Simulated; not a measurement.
# SmO6MoBa2, PBE: a self-consistent calculation at fixed positions

Program: an electronic-structure code (development build), plane waves with its own PAW datasets. The cell matches entry 4002377 of the Crystallography Open Database, at 1.022 times its volume per atom.

## Input

Lengths are in Å, energies in eV and positions fractional. Keys for the starting density, mixing and convergence are left out.

```yaml
crystal:
  lattice:
    - [0.0, 6.033916, 0.0]
    - [6.033916, 0.0, 0.0]
    - [3.016958, 3.016958, -4.281639]
  atoms:
    - { symbol: Sm, position: [0.5, 0.5, 0.0] }
    - { symbol: O, position: [0.232, 0.232, 0.536] }
    - { symbol: O, position: [0.768, 0.768, 0.464] }
    - { symbol: Mo, position: [0.0, 0.0, 0.0] }
    - { symbol: Ba, position: [0.75, 0.25, 0.5] }
    - { symbol: Ba, position: [0.25, 0.75, 0.5] }
    - { symbol: O, position: [0.2341, 0.2341, 0.0] }
    - { symbol: O, position: [0.2341, 0.7659, 0.0] }
    - { symbol: O, position: [0.7659, 0.7659, 0.0] }
    - { symbol: O, position: [0.7659, 0.2341, 0.0] }
kpoints:
  mp_grid: { grid: [4, 4, 4], shift: [0.0, 0.0, 0.0] }
magnetization:
  spin_polarized: false
scf:
  occupations: { method: fermi_dirac }
  lower_state_search: "off"
hamiltonian:
  pseudopotentials: { kind: paw }
  xc: pbe
basis:
  ecutwfc: 420
```

## Result

- Free energy: -28512.3327 eV per cell, -2851.2333 eV per atom (its zero depends on the PAW datasets)
- Energy extrapolated to zero smearing: -28511.9386 eV per cell
- Valence electrons: 86
- k-points at the start of the run: 13
- Spin: not polarised

Electrons near each atom are the smooth valence density's integral over a sphere (radii in Å: Sm 1.40, O 0.95, Mo 1.40, Ba 1.40). The spheres may overlap, only waves up to 11 Å⁻¹ are summed, and the values aren't ionic charges.

| Atom | Electrons |
|---|---|
| Sm 1 | 13.95 |
| O 2 | 5.67 |
| O 3 | 5.67 |
| Mo 4 | 13.22 |
| Ba 5 | 7.34 |
| Ba 6 | 7.34 |
| O 7 | 5.68 |
| O 8 | 5.68 |
| O 9 | 5.68 |
| O 10 | 5.68 |

Long-wave Fourier components of the smooth valence density, as its integral over the cell times exp(-iG·r), in electrons:

| h k l | d, Å | Re | Im |
|---|---|---|---|
| 0 1 0 | 4.932 | 1.90 | 0.00 |
| 0 1 1 | 4.932 | 1.90 | 0.00 |
| 1 0 0 | 4.932 | 1.90 | 0.00 |
| 1 0 1 | 4.932 | 1.90 | 0.00 |
| 0 0 1 | 4.282 | 21.0 | 0.00 |
| 1 1 1 | 4.267 | 21.0 | 0.00 |
| 1 -1 0 | 4.267 | 21.0 | 0.00 |
| 1 1 0 | 3.022 | 14.6 | 0.00 |
| 1 1 2 | 3.022 | 14.6 | 0.00 |
| 1 -1 1 | 3.022 | 14.6 | 0.00 |
| 1 -1 -1 | 3.022 | 14.6 | 0.00 |
| 0 2 1 | 3.017 | 14.5 | 0.00 |
| 2 0 1 | 3.017 | 14.5 | 0.00 |
| 0 1 2 | 2.580 | -2.12 | 0.00 |

This state isn't known to be the ground state.
